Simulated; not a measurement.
# IRuO4Bi2, a composed functional: a self-consistent calculation at fixed positions

Program: an electronic-structure code (development build), plane waves with its own PAW datasets. The cell is a known structure type with other elements put in, then strained and with its atoms displaced. It was generated, and needn't be a real material.

## Input

Lengths are in Å, energies in eV and positions fractional. Keys for the starting density, mixing and convergence are left out.

```yaml
crystal:
  lattice:
    - [3.788133, 0.040363, 0.029776]
    - [0.040363, 3.879437, -0.097703]
    - [0.070391, -0.23097, 9.188068]
  atoms:
    - { symbol: I, position: [0.985933, 0.995847, 0.501701] }
    - { symbol: Ru, position: [0.029871, 0.997875, 0.998846] }
    - { symbol: O, position: [0.508925, 0.999673, 0.838758] }
    - { symbol: O, position: [0.986296, 0.507271, 0.859627] }
    - { symbol: O, position: [0.485349, 0.997621, 0.152578] }
    - { symbol: O, position: [0.975723, 0.494421, 0.150346] }
    - { symbol: Bi, position: [0.489379, 0.525651, 0.733765] }
    - { symbol: Bi, position: [0.521031, 0.485324, 0.273991] }
kpoints:
  mp_grid: { grid: [3, 3, 1], shift: [0, 0, 0] }
magnetization:
  spin_polarized: false
scf:
  occupations: { method: fermi_dirac, width: 0.0175 }
hamiltonian:
  pseudopotentials: { kind: paw }
  xc: { exchange: pbe, correlation: pbe, exx: { coeff: 0.441 } }
basis:
  ecutwfc: 420
```

## Result

The hybrid ran on the mesh above. Its free energy and density were then corrected to a 5×5×2 mesh, by adding the change that a PBE run showed between the two meshes.

- Free energy: -40458.9775 eV per cell, -5057.3722 eV per atom (its zero depends on the PAW datasets)
- Valence electrons: 87
- k-points at the start of the run: 5
- Spin: not polarised

Electrons near each atom are the smooth valence density's integral over a sphere (radii in Å: I 1.40, Ru 1.40, O 0.95, Bi 1.40). The spheres may overlap, only waves up to 11 Å⁻¹ are summed, and the values aren't ionic charges.

| Atom | Electrons |
|---|---|
| I 1 | 15.20 |
| Ru 2 | 14.39 |
| O 3 | 5.74 |
| O 4 | 5.68 |
| O 5 | 5.68 |
| O 6 | 5.71 |
| Bi 7 | 12.82 |
| Bi 8 | 12.79 |

Long-wave Fourier components of the smooth valence density, as its integral over the cell times exp(-iG·r), in electrons:

| h k l | d, Å | Re | Im |
|---|---|---|---|
| 0 0 1 | 9.178 | 9.18 | 0.30 |
| 0 0 2 | 4.589 | -2.08 | 0.83 |
| 0 1 0 | 3.875 | 4.29 | 1.27 |
| 1 0 0 | 3.787 | 3.93 | 0.57 |
| 0 1 -1 | 3.636 | 3.61 | -0.68 |
| 1 0 1 | 3.521 | 3.49 | -2.78 |
| 0 1 1 | 3.507 | -1.40 | 0.50 |
| 1 0 -1 | 3.481 | 0.64 | -2.24 |
| 0 0 3 | 3.059 | -12.0 | 0.14 |
| 0 1 -2 | 3.037 | 33.5 | 1.00 |
| 1 0 2 | 2.945 | 34.4 | -1.96 |
| 1 0 -2 | 2.898 | 35.2 | -1.07 |
| 0 1 2 | 2.890 | 32.3 | -1.24 |
| 1 1 0 | 2.738 | 15.1 | -2.58 |

This state isn't known to be the ground state.
